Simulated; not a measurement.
# Mn8I15, LDA: a self-consistent calculation at fixed positions

Program: an electronic-structure code (development build), plane waves with its own PAW datasets. The cell is a crystal's, with a point defect. It was generated, and needn't be a real material.

## Input

Lengths are in Å, energies in eV and positions fractional. Keys for the starting density, mixing and convergence are left out.

```yaml
crystal:
  lattice:
    - [8.431327, -0.027224, 0.003359]
    - [-4.236487, 7.288258, 6.872061]
    - [4.241993, -7.333684, 6.923412]
  atoms:
    - { symbol: Mn, position: [0.004986, 0.011083, 0.993916] }
    - { symbol: Mn, position: [0.008036, 0.493767, 0.496304] }
    - { symbol: Mn, position: [0.019404, 0.760295, 0.260031] }
    - { symbol: Mn, position: [0.986121, 0.233797, 0.758945] }
    - { symbol: Mn, position: [0.49877, 0.011675, 0.007093] }
    - { symbol: Mn, position: [0.506553, 0.490699, 0.494433] }
    - { symbol: Mn, position: [0.501897, 0.755462, 0.257213] }
    - { symbol: Mn, position: [0.510539, 0.258855, 0.750187] }
    - { symbol: I, position: [0.164304, 0.785804, 0.463563] }
    - { symbol: I, position: [0.1639, 0.290044, 0.94627] }
    - { symbol: I, position: [0.164612, 0.040426, 0.208215] }
    - { symbol: I, position: [0.179201, 0.542425, 0.699317] }
    - { symbol: I, position: [0.664511, 0.801954, 0.456861] }
    - { symbol: I, position: [0.671352, 0.293234, 0.955672] }
    - { symbol: I, position: [0.650194, 0.044971, 0.219383] }
    - { symbol: I, position: [0.6638, 0.529468, 0.696552] }
    - { symbol: I, position: [0.325799, 0.473141, 0.296831] }
    - { symbol: I, position: [0.328579, 0.723488, 0.050246] }
    - { symbol: I, position: [0.31871, 0.204645, 0.543185] }
    - { symbol: I, position: [0.838995, 0.448674, 0.281305] }
    - { symbol: I, position: [0.842039, 0.955481, 0.792452] }
    - { symbol: I, position: [0.815768, 0.70487, 0.048988] }
    - { symbol: I, position: [0.830108, 0.207115, 0.52902] }
kpoints:
  mp_grid: { grid: [3, 2, 2], shift: [0.0, 0.0, 0.5] }
magnetization:
  spin_polarized: false
scf:
  occupations: { method: fermi_dirac }
  lower_state_search: "off"
hamiltonian:
  pseudopotentials: { kind: paw }
  xc: lda
basis:
  ecutwfc: 420
```

## Result

- Free energy: -141048.3929 eV per cell, -6132.5388 eV per atom (its zero depends on the PAW datasets)
- Energy extrapolated to zero smearing: -141047.1497 eV per cell
- Valence electrons: 375
- k-points at the start of the run: 6
- Spin: not polarised

Electrons near each atom are the smooth valence density's integral over a sphere (radii in Å: Mn 1.40, I 1.40). The spheres may overlap, only waves up to 11 Å⁻¹ are summed, and the values aren't ionic charges.

| Atom | Electrons |
|---|---|
| Mn 1 | 13.84 |
| Mn 2 | 13.95 |
| Mn 3 | 13.90 |
| Mn 4 | 13.93 |
| Mn 5 | 13.88 |
| Mn 6 | 13.88 |
| Mn 7 | 13.96 |
| Mn 8 | 13.89 |
| I 9 | 15.01 |
| I 10 | 15.01 |
| I 11 | 14.99 |
| I 12 | 15.00 |
| I 13 | 14.99 |
| I 14 | 15.00 |
| I 15 | 14.99 |
| I 16 | 15.01 |
| I 17 | 15.02 |
| I 18 | 15.01 |
| I 19 | 15.00 |
| I 20 | 14.99 |
| I 21 | 15.01 |
| I 22 | 14.99 |
| I 23 | 15.00 |

Long-wave Fourier components of the smooth valence density, as its integral over the cell times exp(-iG·r), in electrons:

| h k l | d, Å | Re | Im |
|---|---|---|---|
| 0 0 1 | 10.058 | -8.67 | -18.3 |
| 0 1 0 | 9.992 | -11.9 | -7.86 |
| 1 -1 1 | 7.321 | -5.04 | 17.9 |
| 0 1 -1 | 7.297 | -9.14 | 11.0 |
| 1 0 0 | 7.280 | 7.41 | 11.1 |
| 1 0 1 | 7.197 | -11.2 | 14.2 |
| 1 -1 0 | 7.192 | 5.72 | 12.2 |
| 0 1 1 | 6.898 | 113 | -18.2 |
| 1 -1 2 | 5.147 | -20.1 | -2.00 |
| 1 -2 1 | 5.127 | -11.9 | 11.7 |
| 1 0 -1 | 5.117 | 14.4 | -3.90 |
| 1 1 0 | 5.101 | 11.4 | 9.86 |
| 1 0 2 | 5.030 | -12.0 | -0.39 |
| 0 0 2 | 5.029 | 11.2 | -2.43 |

This state isn't known to be the ground state.
